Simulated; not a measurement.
# C8Ca4, PBEsol: a self-consistent calculation at fixed positions

Program: an electronic-structure code (development build), plane waves with its own PAW datasets. The cell is strained, with displaced atoms. It was generated, and needn't be a real material.

## Input

Lengths are in Å, energies in eV and positions fractional. Keys for the starting density, mixing and convergence are left out.

```yaml
crystal:
  lattice:
    - [4.10137431, 5.89458694, 0.06015435]
    - [4.35475628, -6.08953489, -0.00027481]
    - [0.13925049, 0.2122356, -3.87316879]
  atoms:
    - { symbol: C, position: [0.31189756, 0.06336786, 0.78582933] }
    - { symbol: C, position: [0.70417436, 0.93528518, 0.16591028] }
    - { symbol: Ca, position: [0.50853813, 0.223066, 0.28820008] }
    - { symbol: Ca, position: [0.48615604, 0.77178449, 0.72137186] }
    - { symbol: Ca, position: [0.98338504, 0.77241625, 0.2174713] }
    - { symbol: Ca, position: [0.00697851, 0.24060722, 0.79066804] }
    - { symbol: C, position: [0.19707311, 0.95288202, 0.68088716] }
    - { symbol: C, position: [0.79942127, 0.06848951, 0.35550009] }
    - { symbol: C, position: [0.75025705, 0.42205764, 0.66317081] }
    - { symbol: C, position: [0.25724498, 0.59217856, 0.32865305] }
    - { symbol: C, position: [0.77489788, 0.58220768, 0.80795743] }
    - { symbol: C, position: [0.2755179, 0.43879885, 0.1994253] }
kpoints:
  mp_grid: { grid: [3, 3, 5], shift: [0.5, 0.0, 0.0] }
magnetization:
  spin_polarized: false
scf:
  occupations: { method: fermi_dirac }
  lower_state_search: "off"
hamiltonian:
  pseudopotentials: { kind: paw }
  xc: pbesol
basis:
  ecutwfc: 420
```

## Result

- Free energy: -9143.2889 eV per cell, -761.9407 eV per atom (its zero depends on the PAW datasets)
- Energy extrapolated to zero smearing: -9143.2889 eV per cell
- Valence electrons: 72
- k-points at the start of the run: 23
- Spin: not polarised

Electrons near each atom are the smooth valence density's integral over a sphere (radii in Å: C 1.06, Ca 1.40). The spheres may overlap, only waves up to 11 Å⁻¹ are summed, and the values aren't ionic charges.

| Atom | Electrons |
|---|---|
| C 1 | 4.85 |
| C 2 | 4.25 |
| Ca 3 | 8.50 |
| Ca 4 | 8.49 |
| Ca 5 | 8.49 |
| Ca 6 | 8.44 |
| C 7 | 4.83 |
| C 8 | 4.26 |
| C 9 | 4.16 |
| C 10 | 4.14 |
| C 11 | 4.16 |
| C 12 | 4.10 |

Long-wave Fourier components of the smooth valence density, as its integral over the cell times exp(-iG·r), in electrons:

| h k l | d, Å | Re | Im |
|---|---|---|---|
| 0 1 0 | 7.053 | 5.05 | 0.27 |
| 1 0 0 | 6.756 | -0.32 | 0.38 |
| 1 -1 0 | 5.980 | -1.03 | -0.35 |
| 1 1 0 | 4.223 | -0.42 | 0.36 |
| 0 0 1 | 3.875 | -1.66 | 0.73 |
| 1 -2 0 | 3.670 | 0.47 | -1.74 |
| 2 -1 0 | 3.543 | 5.72 | -0.80 |
| 0 2 0 | 3.526 | -10.8 | -0.57 |
| 1 0 1 | 3.440 | 4.88 | 0.98 |
| 0 1 -1 | 3.403 | -0.81 | 0.53 |
| 0 1 1 | 3.389 | 0.29 | 1.15 |
| 2 0 0 | 3.378 | 5.40 | 3.44 |
| 1 -1 1 | 3.329 | -1.72 | -0.21 |
| 1 0 -1 | 3.288 | 2.55 | -0.25 |

This state isn't known to be the ground state.
